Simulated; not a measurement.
# Sr2NiFeO6, r2SCAN +U: a self-consistent calculation at fixed positions

Program: an electronic-structure code (development build), plane waves with its own PAW datasets. The cell is a known structure type with other elements put in, at an estimated volume. It was generated, and needn't be a real material.

## Input

Lengths are in Å, energies in eV and positions fractional. Keys for the starting density, mixing and convergence are left out.

```yaml
crystal:
  lattice:
    - [0.0, 5.469188, 0.0]
    - [5.469188, 0.0, 0.0]
    - [2.734594, 2.734594, -3.880269]
  atoms:
    - { symbol: Sr, position: [0.75, 0.25, 0.5] }
    - { symbol: Sr, position: [0.25, 0.75, 0.5] }
    - { symbol: Ni, position: [0.5, 0.5, 0.0], spin: -2.0 }
    - { symbol: Fe, position: [0.0, 0.0, 0.0], spin: 4.0 }
    - { symbol: O, position: [0.235, 0.235, 0.53] }
    - { symbol: O, position: [0.765, 0.765, 0.47] }
    - { symbol: O, position: [0.248, 0.248, 0.0] }
    - { symbol: O, position: [0.248, 0.752, 0.0] }
    - { symbol: O, position: [0.752, 0.752, 0.0] }
    - { symbol: O, position: [0.752, 0.248, 0.0] }
kpoints:
  mp_grid: { grid: [4, 4, 5], shift: [0.0, 0.0, 0.5] }
magnetization:
  spin_polarized: true
scf:
  occupations: { method: cold, width: 0.0249 }
hamiltonian:
  pseudopotentials: { kind: paw }
  xc: r2scan
  hubbard:
    projectors: atomic
    sites:
      - { species: Fe, l: d, u_eff: 4.54 }
      - { species: Ni, l: d, u_eff: 6.43 }
    double_counting: amf
basis:
  ecutwfc: 500
```

## Result

- Free energy: -20860.1482 eV per cell, -2086.0148 eV per atom (its zero depends on the PAW datasets)
- Energy extrapolated to zero smearing: -20860.1483 eV per cell
- Valence electrons: 90
- k-points at the start of the run: 27
- Spin: collinear
- Total spin moment of the cell: about 2.0 μB

Electrons near each atom are the smooth valence density's integral over a sphere (radii in Å: Sr 1.40, Ni 1.38, Fe 1.40, O 0.95). The spheres may overlap, only waves up to 11 Å⁻¹ are summed, and the values aren't ionic charges. The spin moments are the program's own, from other spheres that don't overlap.

| Atom | Electrons | Spin moment, μB |
|---|---|---|
| Sr 1 | 8.01 | 0.00 |
| Sr 2 | 8.01 | 0.00 |
| Ni 3 | 17.98 | -1.51 |
| Fe 4 | 16.98 | 1.50 |
| O 5 | 5.70 | 0.31 |
| O 6 | 5.70 | 0.31 |
| O 7 | 5.68 | 0.29 |
| O 8 | 5.68 | 0.29 |
| O 9 | 5.68 | 0.29 |
| O 10 | 5.68 | 0.29 |

Long-wave Fourier components of the smooth valence density, as its integral over the cell times exp(-iG·r), in electrons:

| h k l | d, Å | Re | Im |
|---|---|---|---|
| 0 1 0 | 4.471 | -0.89 | 0.00 |
| 0 1 1 | 4.471 | -0.89 | 0.00 |
| 1 0 0 | 4.471 | -0.89 | 0.00 |
| 1 0 1 | 4.471 | -0.89 | 0.00 |
| 0 0 1 | 3.880 | 25.6 | 0.00 |
| 1 1 1 | 3.867 | 25.4 | 0.00 |
| 1 -1 0 | 3.867 | 25.4 | 0.00 |
| 1 1 0 | 2.739 | 23.2 | 0.00 |
| 1 1 2 | 2.739 | 23.2 | 0.00 |
| 1 -1 1 | 2.739 | 23.2 | 0.00 |
| 1 -1 -1 | 2.739 | 23.2 | 0.00 |
| 0 2 1 | 2.735 | 23.0 | 0.00 |
| 2 0 1 | 2.735 | 23.0 | 0.00 |
| 0 1 2 | 2.338 | -4.10 | 0.00 |

This state isn't known to be the ground state.
